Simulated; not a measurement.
# Ga2Na2Se4K4, PBE: a self-consistent calculation at fixed positions

Program: an electronic-structure code (development build), plane waves with its own PAW datasets. The cell is a known structure type with other elements put in, then strained and with its atoms displaced. It was generated, and needn't be a real material.

## Input

Lengths are in Å, energies in eV and positions fractional. Keys for the starting density, mixing and convergence are left out.

```yaml
crystal:
  lattice:
    - [-0.061014, -0.040737, 6.702956]
    - [6.999579, -0.158294, -0.062494]
    - [3.356219, 7.349644, -3.428611]
  atoms:
    - { symbol: Ga, position: [0.739318, 0.508859, 0.006415] }
    - { symbol: Ga, position: [0.244642, 0.513275, 0.98369] }
    - { symbol: Na, position: [0.195735, 0.004089, 0.979829] }
    - { symbol: Na, position: [0.754934, 0.049611, 0.98685] }
    - { symbol: Se, position: [0.534248, 0.629042, 0.177109] }
    - { symbol: Se, position: [0.37604, 0.374437, 0.805121] }
    - { symbol: Se, position: [0.933713, 0.774399, 0.817738] }
    - { symbol: Se, position: [0.076761, 0.243719, 0.148175] }
    - { symbol: K, position: [0.858767, 0.422692, 0.654584] }
    - { symbol: K, position: [0.240984, 0.569487, 0.370509] }
    - { symbol: K, position: [0.652324, 0.053904, 0.359445] }
    - { symbol: K, position: [0.281323, 0.9511, 0.6324] }
kpoints:
  mp_grid: { grid: [3, 3, 3], shift: [0.5, 0.0, 0.5] }
magnetization:
  spin_polarized: false
scf:
  occupations: { method: fermi_dirac }
  lower_state_search: "off"
hamiltonian:
  pseudopotentials: { kind: paw }
  xc: pbe
basis:
  ecutwfc: 420
```

## Result

- Free energy: -38573.0823 eV per cell, -3214.4235 eV per atom (its zero depends on the PAW datasets)
- Energy extrapolated to zero smearing: -38573.0323 eV per cell
- Valence electrons: 144
- k-points at the start of the run: 14
- Spin: not polarised

Electrons near each atom are the smooth valence density's integral over a sphere (radii in Å: Ga 1.40, Na 1.40, Se 1.40, K 1.40). The spheres may overlap, only waves up to 11 Å⁻¹ are summed, and the values aren't ionic charges.

| Atom | Electrons |
|---|---|
| Ga 1 | 11.94 |
| Ga 2 | 12.29 |
| Na 3 | 8.36 |
| Na 4 | 8.30 |
| Se 5 | 15.08 |
| Se 6 | 15.03 |
| Se 7 | 15.12 |
| Se 8 | 15.13 |
| K 9 | 7.88 |
| K 10 | 7.87 |
| K 11 | 7.83 |
| K 12 | 7.84 |

Long-wave Fourier components of the smooth valence density, as its integral over the cell times exp(-iG·r), in electrons:

| h k l | d, Å | Re | Im |
|---|---|---|---|
| 0 0 1 | 7.402 | 47.3 | 5.32 |
| 0 1 0 | 6.439 | -24.4 | -1.58 |
| 0 1 1 | 6.213 | -18.8 | -1.66 |
| 1 0 -1 | 6.135 | 3.18 | -11.3 |
| 1 0 0 | 6.076 | 3.53 | -10.4 |
| 1 -1 -1 | 4.884 | -10.9 | 1.80 |
| 1 1 0 | 4.795 | 3.45 | 2.21 |
| 0 1 -1 | 4.123 | -9.60 | -3.62 |
| 1 -1 0 | 4.120 | 20.9 | 8.80 |
| 1 1 -1 | 4.101 | 28.8 | 2.25 |
| 1 -1 -2 | 4.034 | -24.1 | 0.83 |
| 1 0 -2 | 3.998 | 3.82 | 5.26 |
| 1 1 1 | 3.951 | -21.8 | -7.57 |
| 1 0 1 | 3.950 | 8.95 | 9.08 |

This state isn't known to be the ground state.
